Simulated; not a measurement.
# Cu4Ge2Se6S, BLYP: a self-consistent calculation at fixed positions

Program: an electronic-structure code (development build), plane waves with its own PAW datasets. The cell is a crystal's, with a point defect. It was generated, and needn't be a real material.

## Input

Lengths are in Å, energies in eV and positions fractional. Keys for the starting density, mixing and convergence are left out.

```yaml
crystal:
  lattice:
    - [6.810291, -0.123201, -0.092263]
    - [3.513077, -6.386846, -0.070255]
    - [2.249849, -0.065231, -6.574333]
  atoms:
    - { symbol: Cu, position: [0.912083, 0.172565, 0.489513] }
    - { symbol: Cu, position: [0.100168, 0.809671, 0.991368] }
    - { symbol: Cu, position: [0.248375, 0.506312, 0.484149] }
    - { symbol: Cu, position: [0.717125, 0.519611, 0.012004] }
    - { symbol: Ge, position: [0.639871, 0.816863, 0.454768] }
    - { symbol: Ge, position: [0.466008, 0.142369, 0.965436] }
    - { symbol: Se, position: [0.290236, 0.165438, 0.350522] }
    - { symbol: Se, position: [0.455827, 0.828816, 0.828276] }
    - { symbol: Se, position: [0.661921, 0.482266, 0.405358] }
    - { symbol: Se, position: [0.150808, 0.473426, 0.869482] }
    - { symbol: Se, position: [0.981879, 0.855018, 0.346611] }
    - { symbol: Se, position: [0.799973, 0.196418, 0.856461] }
    - { symbol: S, position: [0.835595, 0.755671, 0.716094] }
kpoints:
  mp_grid: { grid: [3, 3, 3], shift: [0.5, 0.5, 0.0] }
magnetization:
  spin_polarized: false
scf:
  occupations: { method: fermi_dirac }
  lower_state_search: "off"
hamiltonian:
  pseudopotentials: { kind: paw }
  xc: blyp
basis:
  ecutwfc: 420
```

## Result

- Free energy: -68932.8703 eV per cell, -5302.5285 eV per atom (its zero depends on the PAW datasets)
- Energy extrapolated to zero smearing: -68932.7998 eV per cell
- Valence electrons: 206
- k-points at the start of the run: 14
- Spin: not polarised

Electrons near each atom are the smooth valence density's integral over a sphere (radii in Å: Cu 1.40, Ge 1.40, Se 1.40, S 1.32). The spheres may overlap, only waves up to 11 Å⁻¹ are summed, and the values aren't ionic charges.

| Atom | Electrons |
|---|---|
| Cu 1 | 18.81 |
| Cu 2 | 18.48 |
| Cu 3 | 18.38 |
| Cu 4 | 18.38 |
| Ge 5 | 13.05 |
| Ge 6 | 12.92 |
| Se 7 | 15.04 |
| Se 8 | 15.27 |
| Se 9 | 15.22 |
| Se 10 | 15.11 |
| Se 11 | 15.21 |
| Se 12 | 15.08 |
| S 13 | 5.54 |

Long-wave Fourier components of the smooth valence density, as its integral over the cell times exp(-iG·r), in electrons:

| h k l | d, Å | Re | Im |
|---|---|---|---|
| 0 0 1 | 6.543 | -3.92 | 3.77 |
| 0 1 0 | 6.322 | -8.27 | 4.19 |
| 1 1 0 | 5.790 | 9.99 | 1.11 |
| 1 0 0 | 5.649 | 10.3 | 7.44 |
| 1 1 1 | 5.200 | 0.01 | -3.02 |
| 1 0 1 | 5.074 | -8.42 | -6.30 |
| 0 1 1 | 4.563 | -1.02 | 7.88 |
| 0 1 -1 | 4.530 | 1.04 | 12.3 |
| 1 1 -1 | 3.796 | 0.79 | -0.41 |
| 1 0 -1 | 3.765 | -5.12 | 3.89 |
| 1 2 0 | 3.573 | -5.82 | -0.74 |
| 1 -1 0 | 3.473 | 0.95 | -1.51 |
| 1 2 1 | 3.427 | 64.9 | 80.0 |
| 2 1 1 | 3.360 | -4.24 | -5.54 |

This state isn't known to be the ground state.
